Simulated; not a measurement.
# Co2K2S4, a composed functional: a self-consistent calculation at fixed positions

Program: an electronic-structure code (development build), plane waves with its own PAW datasets. The cell is a known structure type with other elements put in, at an estimated volume. It was generated, and needn't be a real material.

## Input

Lengths are in Å, energies in eV and positions fractional. Keys for the starting density, mixing and convergence are left out.

```yaml
crystal:
  lattice:
    - [3.51782, 5.606589, 0.0]
    - [3.51782, -5.606589, 0.0]
    - [2.133517, 0.0, -4.95397]
  atoms:
    - { symbol: Co, position: [0.999, 0.001, 0.75] }
    - { symbol: Co, position: [0.001, 0.999, 0.25] }
    - { symbol: K, position: [0.35, 0.65, 0.75] }
    - { symbol: K, position: [0.65, 0.35, 0.25] }
    - { symbol: S, position: [0.313, 0.083, 0.878] }
    - { symbol: S, position: [0.917, 0.687, 0.622] }
    - { symbol: S, position: [0.687, 0.917, 0.122] }
    - { symbol: S, position: [0.083, 0.313, 0.378] }
kpoints:
  mp_grid: { grid: [3, 3, 4], shift: [0.5, 0.5, 0.5] }
magnetization:
  spin_polarized: false
scf:
  occupations: { method: fermi_dirac }
  lower_state_search: "off"
hamiltonian:
  pseudopotentials: { kind: paw }
  xc: { exchange: { b88: 0.32, rpw86: 0.68 }, correlation: pbesol }
basis:
  ecutwfc: 420
```

## Result

- Free energy: -17079.4892 eV per cell, -2134.9362 eV per atom (its zero depends on the PAW datasets)
- Energy extrapolated to zero smearing: -17079.3588 eV per cell
- Valence electrons: 76
- k-points at the start of the run: 12
- Spin: not polarised

Electrons near each atom are the smooth valence density's integral over a sphere (radii in Å: Co 1.39, K 1.40, S 1.32). The spheres may overlap, only waves up to 11 Å⁻¹ are summed, and the values aren't ionic charges.

| Atom | Electrons |
|---|---|
| Co 1 | 16.83 |
| Co 2 | 16.83 |
| K 3 | 7.83 |
| K 4 | 7.83 |
| S 5 | 5.29 |
| S 6 | 5.29 |
| S 7 | 5.29 |
| S 8 | 5.29 |

Long-wave Fourier components of the smooth valence density, as its integral over the cell times exp(-iG·r), in electrons:

| h k l | d, Å | Re | Im |
|---|---|---|---|
| 1 -1 0 | 5.607 | 28.6 | 0.00 |
| 0 1 0 | 5.599 | 26.7 | 0.00 |
| 1 0 0 | 5.599 | 26.7 | 0.00 |
| 0 1 1 | 4.567 | -5.40 | 0.00 |
| 1 0 1 | 4.567 | 5.40 | 0.00 |
| 1 -1 1 | 3.712 | -1.86 | 0.00 |
| 1 -1 -1 | 3.712 | 1.86 | 0.00 |
| 1 -2 0 | 3.236 | 33.9 | 0.00 |
| 2 -1 0 | 3.236 | 33.9 | 0.00 |
| 1 1 0 | 3.231 | 27.4 | 0.00 |
| 0 1 -1 | 3.205 | 15.5 | 0.00 |
| 1 0 -1 | 3.205 | -15.5 | 0.00 |
| 1 -2 -1 | 2.994 | 1.30 | 0.00 |
| 2 -1 1 | 2.994 | -1.30 | 0.00 |

This state isn't known to be the ground state.
